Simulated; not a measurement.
# CK2Br6, a composed functional: a self-consistent calculation at fixed positions

Program: an electronic-structure code (development build), plane waves with its own PAW datasets. The cell is a known structure type with other elements put in, at an estimated volume. It was generated, and needn't be a real material.

## Input

Lengths are in Å, energies in eV and positions fractional. Keys for the starting density, mixing and convergence are left out.

```yaml
crystal:
  lattice:
    - [0.0, 5.030706, 5.030706]
    - [5.030706, 0.0, 5.030706]
    - [5.030706, 5.030706, 0.0]
  atoms:
    - { symbol: C, position: [0.0, 0.0, 0.0] }
    - { symbol: K, position: [0.25, 0.25, 0.25] }
    - { symbol: K, position: [0.75, 0.75, 0.75] }
    - { symbol: Br, position: [0.76, 0.24, 0.24] }
    - { symbol: Br, position: [0.24, 0.76, 0.24] }
    - { symbol: Br, position: [0.24, 0.76, 0.76] }
    - { symbol: Br, position: [0.76, 0.24, 0.76] }
    - { symbol: Br, position: [0.24, 0.24, 0.76] }
    - { symbol: Br, position: [0.76, 0.76, 0.24] }
kpoints:
  mp_grid: { grid: [2, 2, 2], shift: [0, 0, 0] }
magnetization:
  spin_polarized: false
scf:
  occupations: { method: fermi_dirac }
hamiltonian:
  pseudopotentials: { kind: paw }
  xc:
    exchange: pbe
    correlation: pbe
    exx: { coeff: 0.271, omega: 0.332 }
basis:
  ecutwfc: 420
```

## Result

The hybrid ran on the mesh above. Its free energy and density were then corrected to a 3×3×3 mesh, by adding the change that a PBE run showed between the two meshes.

- Free energy: -20040.2039 eV per cell, -2226.6893 eV per atom (its zero depends on the PAW datasets)
- Valence electrons: 64
- k-points at the start of the run: 3
- Spin: not polarised

Electrons near each atom are the smooth valence density's integral over a sphere (radii in Å: C 1.06, K 1.40, Br 1.40). The spheres may overlap, only waves up to 11 Å⁻¹ are summed, and the values aren't ionic charges.

| Atom | Electrons |
|---|---|
| C 1 | 3.01 |
| K 2 | 7.80 |
| K 3 | 7.80 |
| Br 4 | 5.98 |
| Br 5 | 5.98 |
| Br 6 | 5.98 |
| Br 7 | 5.98 |
| Br 8 | 5.98 |
| Br 9 | 5.98 |

Long-wave Fourier components of the smooth valence density, as its integral over the cell times exp(-iG·r), in electrons:

| h k l | d, Å | Re | Im |
|---|---|---|---|
| 0 0 1 | 5.809 | 5.40 | 0.00 |
| 0 1 0 | 5.809 | 5.40 | 0.00 |
| 1 0 0 | 5.809 | 5.40 | 0.00 |
| 1 1 1 | 5.809 | 5.40 | 0.00 |
| 0 1 1 | 5.031 | -0.61 | 0.00 |
| 1 0 1 | 5.031 | -0.61 | 0.00 |
| 1 1 0 | 5.031 | -0.61 | 0.00 |
| 1 2 1 | 3.557 | 6.46 | 0.00 |
| 2 1 1 | 3.557 | 6.46 | 0.00 |
| 0 1 -1 | 3.557 | 6.46 | 0.00 |
| 1 0 -1 | 3.557 | 6.46 | 0.00 |
| 1 1 2 | 3.557 | 6.46 | 0.00 |
| 1 -1 0 | 3.557 | 6.46 | 0.00 |
| 0 1 2 | 3.034 | 1.74 | 0.00 |

This state isn't known to be the ground state.
